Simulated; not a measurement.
# O4Bi2Al2, PBE: a self-consistent calculation at fixed positions

Program: an electronic-structure code (development build), plane waves with its own PAW datasets. The cell is a known structure type with other elements put in, then strained and with its atoms displaced. It was generated, and needn't be a real material.

## Input

Lengths are in Å, energies in eV and positions fractional. Keys for the starting density, mixing and convergence are left out.

```yaml
crystal:
  lattice:
    - [2.562693, 4.652341, 0.015997]
    - [-2.745979, 4.758161, -0.0322]
    - [-2.643469, 1.613285, 4.757021]
  atoms:
    - { symbol: O, position: [0.479977, 0.501839, 0.017842] }
    - { symbol: O, position: [0.010956, 0.509969, 0.995028] }
    - { symbol: O, position: [0.483569, 0.008096, 0.984197] }
    - { symbol: O, position: [0.499949, 0.005097, 0.482508] }
    - { symbol: Bi, position: [0.124902, 0.733287, 0.382324] }
    - { symbol: Bi, position: [0.922553, 0.204825, 0.613486] }
    - { symbol: Al, position: [0.389421, 0.239938, 0.121112] }
    - { symbol: Al, position: [0.644006, 0.775599, 0.857391] }
kpoints:
  mp_grid: { grid: [4, 5, 4], shift: [0.0, 0.5, 0.5] }
magnetization:
  spin_polarized: false
scf:
  occupations: { method: cold, width: 0.0438 }
  lower_state_search: "off"
hamiltonian:
  pseudopotentials: { kind: paw }
  xc: pbe
basis:
  ecutwfc: 420
```

## Result

- Free energy: -28140.0851 eV per cell, -3517.5106 eV per atom (its zero depends on the PAW datasets)
- Energy extrapolated to zero smearing: -28140.0848 eV per cell
- Valence electrons: 60
- k-points at the start of the run: 40
- Spin: not polarised

Electrons near each atom are the smooth valence density's integral over a sphere (radii in Å: O 0.95, Bi 1.40, Al 1.40). The spheres may overlap, only waves up to 11 Å⁻¹ are summed, and the values aren't ionic charges.

| Atom | Electrons |
|---|---|
| O 1 | 5.79 |
| O 2 | 5.92 |
| O 3 | 5.92 |
| O 4 | 5.78 |
| Bi 5 | 12.61 |
| Bi 6 | 12.62 |
| Al 7 | 6.02 |
| Al 8 | 5.08 |

Long-wave Fourier components of the smooth valence density, as its integral over the cell times exp(-iG·r), in electrons:

| h k l | d, Å | Re | Im |
|---|---|---|---|
| 0 0 1 | 4.783 | -3.75 | -0.60 |
| 1 1 0 | 4.473 | 1.45 | 2.21 |
| 0 1 1 | 4.444 | 0.04 | 3.25 |
| 1 0 0 | 4.350 | 4.50 | -3.94 |
| 0 1 0 | 3.963 | 1.88 | 0.25 |
| 1 1 1 | 3.928 | -0.16 | 0.19 |
| 1 0 -1 | 3.816 | -3.82 | -1.68 |
| 1 1 -1 | 2.856 | -15.6 | 1.02 |
| 1 0 1 | 2.835 | -15.2 | 1.42 |
| 0 1 2 | 2.829 | -14.7 | -0.68 |
| 1 2 1 | 2.747 | 14.0 | 2.46 |
| 2 1 0 | 2.654 | 13.8 | -1.19 |
| 1 -1 -1 | 2.652 | 12.4 | -3.94 |
| 0 1 -1 | 2.468 | -16.5 | -1.74 |

This state isn't known to be the ground state.
